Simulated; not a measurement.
# Mo2O8Cl2F2, PBE: a self-consistent calculation at fixed positions

Program: an electronic-structure code (development build), plane waves with its own PAW datasets. The cell is a known structure type with other elements put in, at an estimated volume. It was generated, and needn't be a real material.

## Input

Lengths are in Å, energies in eV and positions fractional. Keys for the starting density, mixing and convergence are left out.

```yaml
crystal:
  lattice:
    - [6.711391, 0.0, 0.0]
    - [0.0, 6.711391, 0.0]
    - [0.0, 0.0, 5.108866]
  atoms:
    - { symbol: Mo, position: [0.75, 0.25, 0.0] }
    - { symbol: Mo, position: [0.25, 0.75, 0.0] }
    - { symbol: O, position: [0.25, 0.9608, 0.2067] }
    - { symbol: O, position: [0.5392, 0.25, 0.2067] }
    - { symbol: O, position: [0.25, 0.5392, 0.2067] }
    - { symbol: O, position: [0.9608, 0.25, 0.2067] }
    - { symbol: O, position: [0.75, 0.0392, 0.7933] }
    - { symbol: O, position: [0.0392, 0.75, 0.7933] }
    - { symbol: O, position: [0.75, 0.4608, 0.7933] }
    - { symbol: O, position: [0.4608, 0.75, 0.7933] }
    - { symbol: Cl, position: [0.25, 0.25, 0.7091] }
    - { symbol: Cl, position: [0.75, 0.75, 0.2909] }
    - { symbol: F, position: [0.25, 0.25, 0.2704] }
    - { symbol: F, position: [0.75, 0.75, 0.7296] }
kpoints:
  mp_grid: { grid: [3, 3, 4], shift: [0.5, 0.5, 0.5] }
magnetization:
  spin_polarized: false
scf:
  occupations: { method: methfessel_paxton, width: 0.2784 }
  lower_state_search: "off"
hamiltonian:
  pseudopotentials: { kind: paw }
  xc: pbe
basis:
  ecutwfc: 420
```

## Result

- Free energy: -18204.9947 eV per cell, -1300.3568 eV per atom (its zero depends on the PAW datasets)
- Energy extrapolated to zero smearing: -18204.9715 eV per cell
- Valence electrons: 104
- k-points at the start of the run: 6
- Spin: not polarised

Electrons near each atom are the smooth valence density's integral over a sphere (radii in Å: Mo 1.40, O 0.95, Cl 1.28, F 0.96). The spheres may overlap, only waves up to 11 Å⁻¹ are summed, and the values aren't ionic charges.

| Atom | Electrons |
|---|---|
| Mo 1 | 14.42 |
| Mo 2 | 14.42 |
| O 3 | 5.58 |
| O 4 | 5.58 |
| O 5 | 5.58 |
| O 6 | 5.58 |
| O 7 | 5.58 |
| O 8 | 5.58 |
| O 9 | 5.58 |
| O 10 | 5.58 |
| Cl 11 | 5.87 |
| Cl 12 | 5.87 |
| F 13 | 6.38 |
| F 14 | 6.38 |

Long-wave Fourier components of the smooth valence density, as its integral over the cell times exp(-iG·r), in electrons:

| h k l | d, Å | Re | Im |
|---|---|---|---|
| 0 0 1 | 5.109 | 28.7 | 0.00 |
| 1 1 0 | 4.746 | 8.55 | 0.00 |
| 1 -1 0 | 4.746 | -8.55 | 0.00 |
| 0 1 1 | 4.065 | -17.4 | 0.00 |
| 0 1 -1 | 4.065 | 17.4 | 0.00 |
| 1 0 1 | 4.065 | -17.4 | 0.00 |
| 1 0 -1 | 4.065 | 17.4 | 0.00 |
| 1 1 1 | 3.477 | 23.1 | 0.00 |
| 1 1 -1 | 3.477 | 23.1 | 0.00 |
| 1 -1 1 | 3.477 | -23.1 | 0.00 |
| 1 -1 -1 | 3.477 | -23.1 | 0.00 |
| 0 2 0 | 3.356 | -37.4 | 0.00 |
| 2 0 0 | 3.356 | -37.4 | 0.00 |
| 0 2 1 | 2.805 | -11.8 | 0.00 |

This state isn't known to be the ground state.
